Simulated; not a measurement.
# Ga4Na, a composed functional: a self-consistent calculation at fixed positions

Program: an electronic-structure code (development build), plane waves with its own PAW datasets. The cell matches entry 2106081 of the Crystallography Open Database, at 1.000 times its volume per atom.

## Input

Lengths are in Å, energies in eV and positions fractional. Keys for the starting density, mixing and convergence are left out.

```yaml
crystal:
  lattice:
    - [0.0, 4.223364, 0.0]
    - [4.223364, 0.0, 0.0]
    - [2.111682, 2.111682, -5.595482]
  atoms:
    - { symbol: Ga, position: [0.381, 0.381, 0.238] }
    - { symbol: Ga, position: [0.619, 0.619, 0.762] }
    - { symbol: Na, position: [0.0, 0.0, 0.0] }
    - { symbol: Ga, position: [0.75, 0.25, 0.5] }
    - { symbol: Ga, position: [0.25, 0.75, 0.5] }
kpoints:
  mp_grid: { grid: [3, 3, 2], shift: [0, 0, 0] }
magnetization:
  spin_polarized: false
scf:
  occupations: { method: gaussian, width: 0.1887 }
hamiltonian:
  pseudopotentials: { kind: paw }
  xc:
    exchange: pbe
    correlation: pbe
    exx: { coeff: 0.395, omega: 0.117 }
basis:
  ecutwfc: 420
```

## Result

The hybrid ran on the mesh above. Its free energy and density were then corrected to a 5×5×3 mesh, by adding the change that a PBE run showed between the two meshes.

- Free energy: -16622.4833 eV per cell, -3324.4967 eV per atom (its zero depends on the PAW datasets)
- Valence electrons: 61
- k-points at the start of the run: 8
- Spin: not polarised

Electrons near each atom are the smooth valence density's integral over a sphere (radii in Å: Ga 1.40, Na 1.40). The spheres may overlap, only waves up to 11 Å⁻¹ are summed, and the values aren't ionic charges.

| Atom | Electrons |
|---|---|
| Ga 1 | 12.17 |
| Ga 2 | 12.17 |
| Na 3 | 8.17 |
| Ga 4 | 12.12 |
| Ga 5 | 12.12 |

Long-wave Fourier components of the smooth valence density, as its integral over the cell times exp(-iG·r), in electrons:

| h k l | d, Å | Re | Im |
|---|---|---|---|
| 0 0 1 | 5.596 | -13.2 | 0.00 |
| 0 1 0 | 3.951 | -7.89 | 0.00 |
| 0 1 1 | 3.951 | -7.89 | 0.00 |
| 1 0 0 | 3.951 | -7.89 | 0.00 |
| 1 0 1 | 3.951 | -7.89 | 0.00 |
| 1 1 1 | 2.986 | 6.57 | 0.00 |
| 1 -1 0 | 2.986 | 6.57 | 0.00 |
| 0 0 2 | 2.798 | 6.62 | 0.00 |
| 0 1 2 | 2.796 | 17.3 | 0.00 |
| 0 1 -1 | 2.796 | 17.3 | 0.00 |
| 1 0 2 | 2.796 | 17.3 | 0.00 |
| 1 0 -1 | 2.796 | 17.3 | 0.00 |
| 1 1 0 | 2.635 | 24.4 | 0.00 |
| 1 1 2 | 2.635 | 24.4 | 0.00 |

This state isn't known to be the ground state.
